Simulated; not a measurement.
# YbPt3, a composed functional: a self-consistent calculation at fixed positions

Program: an electronic-structure code (development build), plane waves with its own PAW datasets. The cell matches entry 1522642 of the Crystallography Open Database, at 1.010 times its volume per atom.

## Input

Lengths are in Å, energies in eV and positions fractional. Keys for the starting density, mixing and convergence are left out.

```yaml
crystal:
  lattice:
    - [4.09491776, 0.0, 0.0]
    - [0.0, 4.09491776, 0.0]
    - [0.0, 0.0, 4.09491776]
  atoms:
    - { symbol: Yb, position: [0.0, 0.0, 0.0], spin: 1.0 }
    - { symbol: Pt, position: [0.0, 0.5, 0.5] }
    - { symbol: Pt, position: [0.5, 0.0, 0.5] }
    - { symbol: Pt, position: [0.5, 0.5, 0.0] }
kpoints:
  mp_grid: { grid: [5, 5, 5], shift: [0, 0, 0] }
magnetization:
  spin_polarized: true
scf:
  occupations: { method: cold, width: 0.253 }
hamiltonian:
  pseudopotentials: { kind: paw }
  xc:
    exchange: pbe
    correlation: pbe
    exx: { coeff: 0.332, omega: 0.209 }
basis:
  ecutwfc: 420
```

## Result

- Free energy: -51375.5509 eV per cell, -12843.8877 eV per atom (its zero depends on the PAW datasets)
- Energy extrapolated to zero smearing: -51375.5576 eV per cell
- Valence electrons: 78
- k-points at the start of the run: 10
- Spin: collinear
- Total spin moment of the cell: about 1.2 μB

Electrons near each atom are the smooth valence density's integral over a sphere (radii in Å: Yb 1.40, Pt 1.40). The spheres may overlap, only waves up to 11 Å⁻¹ are summed, and the values aren't ionic charges. The spin moments are the program's own, from other spheres that don't overlap.

| Atom | Electrons | Spin moment, μB |
|---|---|---|
| Yb 1 | 22.04 | 0.99 |
| Pt 2 | 17.05 | 0.10 |
| Pt 3 | 17.05 | 0.10 |
| Pt 4 | 17.05 | 0.10 |

Long-wave Fourier components of the smooth valence density, as its integral over the cell times exp(-iG·r), in electrons:

| h k l | d, Å | Re | Im |
|---|---|---|---|
| 0 0 1 | 4.095 | 5.33 | 0.00 |
| 0 1 0 | 4.095 | 5.33 | 0.00 |
| 1 0 0 | 4.095 | 5.33 | 0.00 |
| 0 1 1 | 2.896 | 5.33 | 0.00 |
| 0 1 -1 | 2.896 | 5.33 | 0.00 |
| 1 0 1 | 2.896 | 5.33 | 0.00 |
| 1 0 -1 | 2.896 | 5.33 | 0.00 |
| 1 1 0 | 2.896 | 5.33 | 0.00 |
| 1 -1 0 | 2.896 | 5.33 | 0.00 |
| 1 1 1 | 2.364 | 38.5 | 0.00 |
| 1 1 -1 | 2.364 | 38.5 | 0.00 |
| 1 -1 1 | 2.364 | 38.5 | 0.00 |
| 1 -1 -1 | 2.364 | 38.5 | 0.00 |
| 0 0 2 | 2.047 | 31.9 | 0.00 |

This state isn't known to be the ground state.
